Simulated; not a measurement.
# TiPt3, PBE: a self-consistent calculation at fixed positions

Program: an electronic-structure code (development build), plane waves with its own PAW datasets. The cell matches entry 1539263 of the Crystallography Open Database, at 1.015 times its volume per atom.

## Input

Lengths are in Å, energies in eV and positions fractional. Keys for the starting density, mixing and convergence are left out.

```yaml
crystal:
  lattice:
    - [3.916063, 0.0, 0.0]
    - [0.0, 3.916063, 0.0]
    - [0.0, 0.0, 3.916063]
  atoms:
    - { symbol: Ti, position: [0.0, 0.0, 0.0] }
    - { symbol: Pt, position: [0.0, 0.5, 0.5] }
    - { symbol: Pt, position: [0.5, 0.0, 0.5] }
    - { symbol: Pt, position: [0.5, 0.5, 0.0] }
kpoints:
  mp_grid: { grid: [5, 5, 5], shift: [0.5, 0.5, 0.5] }
magnetization:
  spin_polarized: false
scf:
  occupations: { method: fermi_dirac }
  lower_state_search: "off"
hamiltonian:
  pseudopotentials: { kind: paw }
  xc: pbe
basis:
  ecutwfc: 420
```

## Result

- Free energy: -40072.1437 eV per cell, -10018.0359 eV per atom (its zero depends on the PAW datasets)
- Energy extrapolated to zero smearing: -40072.1133 eV per cell
- Valence electrons: 66
- k-points at the start of the run: 10
- Spin: not polarised

Electrons near each atom are the smooth valence density's integral over a sphere (radii in Å: Ti 1.40, Pt 1.40). The spheres may overlap, only waves up to 11 Å⁻¹ are summed, and the values aren't ionic charges.

| Atom | Electrons |
|---|---|
| Ti 1 | 11.01 |
| Pt 2 | 17.17 |
| Pt 3 | 17.17 |
| Pt 4 | 17.17 |

Long-wave Fourier components of the smooth valence density, as its integral over the cell times exp(-iG·r), in electrons:

| h k l | d, Å | Re | Im |
|---|---|---|---|
| 0 0 1 | 3.916 | -4.55 | 0.00 |
| 0 1 0 | 3.916 | -4.55 | 0.00 |
| 1 0 0 | 3.916 | -4.55 | 0.00 |
| 0 1 1 | 2.769 | -3.26 | 0.00 |
| 0 1 -1 | 2.769 | -3.26 | 0.00 |
| 1 0 1 | 2.769 | -3.26 | 0.00 |
| 1 0 -1 | 2.769 | -3.26 | 0.00 |
| 1 1 0 | 2.769 | -3.26 | 0.00 |
| 1 -1 0 | 2.769 | -3.26 | 0.00 |
| 1 1 1 | 2.261 | 28.7 | 0.00 |
| 1 1 -1 | 2.261 | 28.7 | 0.00 |
| 1 -1 1 | 2.261 | 28.7 | 0.00 |
| 1 -1 -1 | 2.261 | 28.7 | 0.00 |
| 0 0 2 | 1.958 | 23.0 | 0.00 |

This state isn't known to be the ground state.
